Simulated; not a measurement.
# LaZn5, r2SCAN: a self-consistent calculation at fixed positions

Program: an electronic-structure code (development build), plane waves with its own PAW datasets. The cell is a known structure type with other elements put in, at an estimated volume, with no exact symmetry. It was generated, and needn't be a real material.

## Input

Lengths are in Å, energies in eV and positions fractional. Keys for the starting density, mixing and convergence are left out.

```yaml
crystal:
  lattice:
    - [2.7430596, 4.91399057, -0.12944108]
    - [-2.58530496, 4.82291113, -0.26455742]
    - [0.1049478, -0.17668601, 4.10228254]
  atoms:
    - { symbol: La, position: [0.990309, 0.012297, 0.962125] }
    - { symbol: Zn, position: [0.377731, 0.318422, 0.000732] }
    - { symbol: Zn, position: [0.657056, 0.679078, 0.001288] }
    - { symbol: Zn, position: [0.490868, 0.555164, 0.481126] }
    - { symbol: Zn, position: [0.447807, 0.034002, 0.472111] }
    - { symbol: Zn, position: [0.018552, 0.504291, 0.478712] }
kpoints:
  mp_grid: { grid: [4, 4, 5], shift: [0.0, 0.5, 0.5] }
magnetization:
  spin_polarized: false
scf:
  occupations: { method: gaussian, width: 0.1001 }
  lower_state_search: "off"
hamiltonian:
  pseudopotentials: { kind: paw }
  xc: r2scan
basis:
  ecutwfc: 500
```

## Result

- Free energy: -22894.4772 eV per cell, -3815.7462 eV per atom (its zero depends on the PAW datasets)
- Energy extrapolated to zero smearing: -22894.4705 eV per cell
- Valence electrons: 71
- k-points at the start of the run: 40
- Spin: not polarised

Electrons near each atom are the smooth valence density's integral over a sphere (radii in Å: La 1.40, Zn 1.40). The spheres may overlap, only waves up to 11 Å⁻¹ are summed, and the values aren't ionic charges.

| Atom | Electrons |
|---|---|
| La 1 | 8.21 |
| Zn 2 | 11.49 |
| Zn 3 | 11.48 |
| Zn 4 | 11.46 |
| Zn 5 | 11.55 |
| Zn 6 | 11.39 |

Long-wave Fourier components of the smooth valence density, as its integral over the cell times exp(-iG·r), in electrons:

| h k l | d, Å | Re | Im |
|---|---|---|---|
| 1 1 0 | 4.853 | -12.2 | -1.88 |
| 1 0 0 | 4.739 | -15.8 | -3.23 |
| 0 1 0 | 4.595 | -11.6 | 0.97 |
| 0 0 1 | 4.088 | -3.62 | -2.87 |
| 1 1 -1 | 3.266 | 6.16 | 0.13 |
| 0 1 -1 | 3.193 | 5.08 | -3.48 |
| 1 0 1 | 3.104 | 0.47 | 8.05 |
| 1 0 -1 | 3.086 | 1.85 | 3.36 |
| 1 1 1 | 3.003 | 4.88 | 5.42 |
| 0 1 1 | 2.932 | 4.73 | -0.11 |
| 2 1 0 | 2.810 | 10.3 | 4.29 |
| 1 2 0 | 2.721 | 12.6 | 2.41 |
| 1 -1 0 | 2.660 | 10.8 | -1.65 |
| 2 2 0 | 2.426 | 13.7 | -2.66 |

This state isn't known to be the ground state.
